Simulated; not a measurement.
# SbNaF6, PBE: a self-consistent calculation at fixed positions

Program: an electronic-structure code (development build), plane waves with its own PAW datasets. The cell is a known structure type with other elements put in, then strained and with its atoms displaced. It was generated, and needn't be a real material.

## Input

Lengths are in Å, energies in eV and positions fractional. Keys for the starting density, mixing and convergence are left out.

```yaml
crystal:
  lattice:
    - [3.655097, 2.117029, 2.576571]
    - [-3.657224, 2.158914, 2.54423]
    - [0.03521, -4.234653, 2.525436]
  atoms:
    - { symbol: Sb, position: [0.005591, 0.003363, 0.001561] }
    - { symbol: Na, position: [0.491541, 0.482096, 0.471296] }
    - { symbol: F, position: [0.724041, 0.783968, 0.105222] }
    - { symbol: F, position: [0.097497, 0.705382, 0.805559] }
    - { symbol: F, position: [0.779906, 0.109404, 0.727072] }
    - { symbol: F, position: [0.288007, 0.22731, 0.914884] }
    - { symbol: F, position: [0.89442, 0.310254, 0.24204] }
    - { symbol: F, position: [0.188987, 0.916797, 0.276364] }
kpoints:
  mp_grid: { grid: [4, 4, 4], shift: [0.0, 0.5, 0.0] }
magnetization:
  spin_polarized: false
scf:
  occupations: { method: gaussian, width: 0.0394 }
  lower_state_search: "off"
hamiltonian:
  pseudopotentials: { kind: paw }
  xc: pbe
basis:
  ecutwfc: 420
```

## Result

- Free energy: -12822.0816 eV per cell, -1602.7602 eV per atom (its zero depends on the PAW datasets)
- Energy extrapolated to zero smearing: -12822.0816 eV per cell
- Valence electrons: 66
- k-points at the start of the run: 32
- Spin: not polarised

Electrons near each atom are the smooth valence density's integral over a sphere (radii in Å: Sb 1.40, Na 1.40, F 0.96). The spheres may overlap, only waves up to 11 Å⁻¹ are summed, and the values aren't ionic charges.

| Atom | Electrons |
|---|---|
| Sb 1 | 15.62 |
| Na 2 | 8.05 |
| F 3 | 6.80 |
| F 4 | 6.82 |
| F 5 | 6.78 |
| F 6 | 6.80 |
| F 7 | 6.73 |
| F 8 | 6.92 |

Long-wave Fourier components of the smooth valence density, as its integral over the cell times exp(-iG·r), in electrons:

| h k l | d, Å | Re | Im |
|---|---|---|---|
| 1 0 0 | 4.899 | 15.3 | -0.01 |
| 0 1 0 | 4.890 | 12.5 | -1.88 |
| 0 0 1 | 4.869 | 15.2 | -2.56 |
| 0 1 -1 | 3.692 | 14.2 | 0.91 |
| 1 -1 0 | 3.656 | 14.5 | -1.97 |
| 1 0 -1 | 3.655 | 14.0 | -1.05 |
| 1 1 0 | 3.294 | 17.0 | 1.49 |
| 1 0 1 | 3.282 | 17.4 | -1.32 |
| 0 1 1 | 3.251 | 17.5 | 2.71 |
| 1 1 -1 | 2.952 | 9.30 | 1.28 |
| 1 -1 1 | 2.944 | 7.33 | -3.66 |
| 1 -1 -1 | 2.903 | 11.0 | 2.17 |
| 1 1 1 | 2.549 | -22.3 | -0.02 |
| 2 0 0 | 2.449 | -0.60 | -0.66 |

This state isn't known to be the ground state.
